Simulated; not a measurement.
# H2Y, PBE: a self-consistent calculation at fixed positions

Program: an electronic-structure code (development build), plane waves with its own PAW datasets. The cell matches entry 9009050 of the Crystallography Open Database, at 1.057 times its volume per atom.

## Input

Lengths are in Å, energies in eV and positions fractional. Keys for the starting density, mixing and convergence are left out.

```yaml
crystal:
  lattice:
    - [0.0, 2.647669, 2.647669]
    - [2.647669, 0.0, 2.647669]
    - [2.647669, 2.647669, 0.0]
  atoms:
    - { symbol: H, position: [0.25, 0.25, 0.25] }
    - { symbol: H, position: [0.75, 0.75, 0.75] }
    - { symbol: "Y", position: [0.0, 0.0, 0.0] }
kpoints:
  mp_grid: { grid: [6, 6, 6], shift: [0.0, 0.0, 0.0] }
magnetization:
  spin_polarized: false
scf:
  occupations: { method: fermi_dirac }
  lower_state_search: "off"
hamiltonian:
  pseudopotentials: { kind: paw }
  xc: pbe
basis:
  ecutwfc: 420
```

## Result

- Free energy: -3882.5391 eV per cell, -1294.1797 eV per atom (its zero depends on the PAW datasets)
- Energy extrapolated to zero smearing: -3882.5287 eV per cell
- Valence electrons: 13
- k-points at the start of the run: 16
- Spin: not polarised

Electrons near each atom are the smooth valence density's integral over a sphere (radii in Å: H 0.66, Y 1.40). The spheres may overlap, only waves up to 11 Å⁻¹ are summed, and the values aren't ionic charges.

| Atom | Electrons |
|---|---|
| H 1 | 0.68 |
| H 2 | 0.68 |
| Y 3 | 8.84 |

Long-wave Fourier components of the smooth valence density, as its integral over the cell times exp(-iG·r), in electrons:

| h k l | d, Å | Re | Im |
|---|---|---|---|
| 0 0 1 | 3.057 | 5.30 | 0.00 |
| 0 1 0 | 3.057 | 5.30 | 0.00 |
| 1 0 0 | 3.057 | 5.30 | 0.00 |
| 1 1 1 | 3.057 | 5.30 | 0.00 |
| 0 1 1 | 2.648 | 3.17 | 0.00 |
| 1 0 1 | 2.648 | 3.17 | 0.00 |
| 1 1 0 | 2.648 | 3.17 | 0.00 |
| 0 1 -1 | 1.872 | 3.35 | 0.00 |
| 1 0 -1 | 1.872 | 3.35 | 0.00 |
| 1 1 2 | 1.872 | 3.35 | 0.00 |
| 1 2 1 | 1.872 | 3.35 | 0.00 |
| 1 -1 0 | 1.872 | 3.35 | 0.00 |
| 2 1 1 | 1.872 | 3.35 | 0.00 |
| 0 1 2 | 1.597 | 1.58 | 0.00 |

This state isn't known to be the ground state.
